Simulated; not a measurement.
# HgPd, a composed functional: a self-consistent calculation at fixed positions

Program: an electronic-structure code (development build), plane waves with its own PAW datasets. The cell matches entry 9004221 of the Crystallography Open Database, at 1.000 times its volume per atom.

## Input

Lengths are in Å, energies in eV and positions fractional. Keys for the starting density, mixing and convergence are left out.

```yaml
crystal:
  lattice:
    - [3.025573, 0.0, 0.0]
    - [0.0, 3.025573, 0.0]
    - [0.0, 0.0, 3.701478]
  atoms:
    - { symbol: Hg, position: [0.0, 0.0, 0.0] }
    - { symbol: Pd, position: [0.5, 0.5, 0.5] }
kpoints:
  mp_grid: { grid: [4, 4, 3], shift: [0, 0, 0] }
magnetization:
  spin_polarized: false
scf:
  occupations: { method: fermi_dirac }
hamiltonian:
  pseudopotentials: { kind: paw }
  xc: { exchange: pbesol, correlation: pbesol, exx: { coeff: 0.385 } }
basis:
  ecutwfc: 420
```

## Result

The hybrid ran on the mesh above. Its free energy and density were then corrected to a 6×6×5 mesh, by adding the change that a PBEsol run showed between the two meshes.

- Free energy: -20669.9694 eV per cell, -10334.9847 eV per atom (its zero depends on the PAW datasets)
- Valence electrons: 38
- k-points at the start of the run: 12
- Spin: not polarised

Electrons near each atom are the smooth valence density's integral over a sphere (radii in Å: Hg 1.40, Pd 1.40). The spheres may overlap, only waves up to 11 Å⁻¹ are summed, and the values aren't ionic charges.

| Atom | Electrons |
|---|---|
| Hg 1 | 18.71 |
| Pd 2 | 17.36 |

Long-wave Fourier components of the smooth valence density, as its integral over the cell times exp(-iG·r), in electrons:

| h k l | d, Å | Re | Im |
|---|---|---|---|
| 0 0 1 | 3.701 | 0.99 | 0.00 |
| 0 1 0 | 3.026 | 0.79 | 0.00 |
| 1 0 0 | 3.026 | 0.79 | 0.00 |
| 0 1 1 | 2.343 | 18.9 | 0.00 |
| 0 1 -1 | 2.343 | 18.9 | 0.00 |
| 1 0 1 | 2.343 | 18.9 | 0.00 |
| 1 0 -1 | 2.343 | 18.9 | 0.00 |
| 1 1 0 | 2.139 | 16.8 | 0.00 |
| 1 -1 0 | 2.139 | 16.8 | 0.00 |
| 1 1 1 | 1.852 | 0.26 | 0.00 |
| 1 1 -1 | 1.852 | 0.26 | 0.00 |
| 1 -1 1 | 1.852 | 0.26 | 0.00 |
| 1 -1 -1 | 1.852 | 0.26 | 0.00 |
| 0 0 2 | 1.851 | 13.4 | 0.00 |

This state isn't known to be the ground state.
